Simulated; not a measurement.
# Si2Al2YZrCaB2O7, r2SCAN: a self-consistent calculation at fixed positions

Program: an electronic-structure code (development build), plane waves with its own PAW datasets. The cell is a stack of two films. It was generated, and needn't be a real material.

## Input

Lengths are in Å, energies in eV and positions fractional. Keys for the starting density, mixing and convergence are left out.

```yaml
crystal:
  lattice:
    - [4.293008, 0.030483, -0.180744]
    - [-0.369134, -6.09952, 0.124962]
    - [-0.390154, -0.176091, 10.002702]
  atoms:
    - { symbol: Si, position: [0.563856, 0.144901, 0.346372] }
    - { symbol: Si, position: [0.566952, 0.626928, 0.069602] }
    - { symbol: Al, position: [0.575289, 0.535983, 0.353635] }
    - { symbol: Al, position: [0.563613, 0.241397, 0.071905] }
    - { symbol: "Y", position: [0.055693, 0.883213, 0.212981] }
    - { symbol: Zr, position: [0.648976, 0.303841, 0.75208] }
    - { symbol: Ca, position: [0.722268, 0.792826, 0.560408] }
    - { symbol: B, position: [0.154888, 0.312372, 0.52577] }
    - { symbol: B, position: [0.218238, 0.742554, 0.807207] }
    - { symbol: O, position: [0.079085, 0.837356, 0.937382] }
    - { symbol: O, position: [0.424984, 0.446892, 0.603069] }
    - { symbol: O, position: [0.945313, 0.635457, 0.725645] }
    - { symbol: O, position: [0.828484, 0.253894, 0.921653] }
    - { symbol: O, position: [0.419764, 0.961585, 0.740141] }
    - { symbol: O, position: [0.904816, 0.171728, 0.614101] }
    - { symbol: O, position: [0.394431, 0.531763, 0.845737] }
kpoints:
  mp_grid: { grid: [4, 3, 2], shift: [0.0, 0.5, 0.0] }
magnetization:
  spin_polarized: false
scf:
  occupations: { method: fermi_dirac, width: 0.1391 }
  lower_state_search: "off"
hamiltonian:
  pseudopotentials: { kind: paw }
  xc: r2scan
basis:
  ecutwfc: 500
```

## Result

- Free energy: -16528.9420 eV per cell, -1033.0589 eV per atom (its zero depends on the PAW datasets)
- Energy extrapolated to zero smearing: -16528.7708 eV per cell
- Valence electrons: 95
- k-points at the start of the run: 14
- Spin: not polarised

Electrons near each atom are the smooth valence density's integral over a sphere (radii in Å: Si 1.40, Al 1.40, Y 1.40, Zr 1.40, Ca 1.40, B 1.15, O 0.95). The spheres may overlap, only waves up to 11 Å⁻¹ are summed, and the values aren't ionic charges.

| Atom | Electrons |
|---|---|
| Si 1 | 3.15 |
| Si 2 | 2.95 |
| Al 3 | 1.95 |
| Al 4 | 2.07 |
| Y 5 | 8.75 |
| Zr 6 | 10.73 |
| Ca 7 | 8.65 |
| B 8 | 2.83 |
| B 9 | 3.76 |
| O 10 | 5.50 |
| O 11 | 5.83 |
| O 12 | 5.83 |
| O 13 | 5.77 |
| O 14 | 5.64 |
| O 15 | 5.71 |
| O 16 | 5.72 |

Long-wave Fourier components of the smooth valence density, as its integral over the cell times exp(-iG·r), in electrons:

| h k l | d, Å | Re | Im |
|---|---|---|---|
| 0 0 1 | 9.973 | -2.35 | 29.2 |
| 0 1 0 | 6.094 | -1.14 | 2.29 |
| 0 1 1 | 5.283 | 7.23 | -8.18 |
| 0 1 -1 | 5.121 | -5.98 | 12.9 |
| 0 0 2 | 4.986 | -12.5 | -6.39 |
| 1 0 0 | 4.274 | -0.94 | 9.42 |
| 1 0 -1 | 4.045 | 11.0 | 1.17 |
| 0 1 2 | 3.927 | 0.85 | -3.03 |
| 1 0 1 | 3.821 | -0.95 | -13.0 |
| 0 1 -2 | 3.795 | -3.27 | 2.04 |
| 1 -1 0 | 3.612 | 1.42 | -7.95 |
| 1 -1 -1 | 3.495 | -8.01 | 0.34 |
| 1 1 0 | 3.396 | 18.7 | 7.49 |
| 1 0 -2 | 3.379 | -1.75 | 4.78 |

This state isn't known to be the ground state.
